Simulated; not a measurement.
# Pd2S2, PBEsol: a self-consistent calculation at fixed positions

Program: an electronic-structure code (development build), plane waves with its own PAW datasets. The cell is a known structure type with other elements put in, at an estimated volume. It was generated, and needn't be a real material.

## Input

Lengths are in Å, energies in eV and positions fractional. Keys for the starting density, mixing and convergence are left out.

```yaml
crystal:
  lattice:
    - [5.21757932, 2.60878966, 2.60878966]
    - [2.60878966, 5.21757932, 2.60878966]
    - [2.60878966, 2.60878966, 5.21757932]
  atoms:
    - { symbol: Pd, position: [0.0, 0.0, 0.0], spin: 2.0 }
    - { symbol: Pd, position: [0.5, 0.5, 0.5], spin: 2.0 }
    - { symbol: S, position: [0.25, 0.25, 0.25] }
    - { symbol: S, position: [0.75, 0.75, 0.75] }
kpoints:
  mp_grid: { grid: [6, 6, 6], shift: [0.5, 0.5, 0.5] }
magnetization:
  spin_polarized: true
scf:
  occupations: { method: fermi_dirac, width: 0.0481 }
hamiltonian:
  pseudopotentials: { kind: paw }
  xc: pbesol
basis:
  ecutwfc: 420
```

## Result

- Free energy: -15583.5788 eV per cell, -3895.8947 eV per atom (its zero depends on the PAW datasets)
- Energy extrapolated to zero smearing: -15583.5709 eV per cell
- Valence electrons: 48
- k-points at the start of the run: 28
- Spin: collinear, with every site's spin moment under 0.01 μB

Electrons near each atom are the smooth valence density's integral over a sphere (radii in Å: Pd 1.40, S 1.32). The spheres may overlap, only waves up to 11 Å⁻¹ are summed, and the values aren't ionic charges.

| Atom | Electrons |
|---|---|
| Pd 1 | 17.11 |
| Pd 2 | 17.11 |
| S 3 | 5.20 |
| S 4 | 5.20 |

Long-wave Fourier components of the smooth valence density, as its integral over the cell times exp(-iG·r), in electrons:

| h k l | d, Å | Re | Im |
|---|---|---|---|
| 1 0 1 | 3.012 | 18.2 | 0.00 |
| 1 1 0 | 3.012 | 18.2 | 0.00 |
| 2 2 2 | 3.012 | 18.2 | 0.00 |
| 0 1 1 | 3.012 | 18.2 | 0.00 |
| 1 2 1 | 2.609 | 24.3 | 0.00 |
| 2 1 1 | 2.609 | 24.3 | 0.00 |
| 1 1 2 | 2.609 | 24.3 | 0.00 |
| 3 3 2 | 1.845 | 14.0 | 0.00 |
| 0 1 -1 | 1.845 | 14.0 | 0.00 |
| 3 2 3 | 1.845 | 14.0 | 0.00 |
| 1 0 -1 | 1.845 | 14.0 | 0.00 |
| 1 -1 0 | 1.845 | 14.0 | 0.00 |
| 2 3 3 | 1.845 | 14.0 | 0.00 |
| 3 2 1 | 1.573 | 9.32 | 0.00 |

This state isn't known to be the ground state.
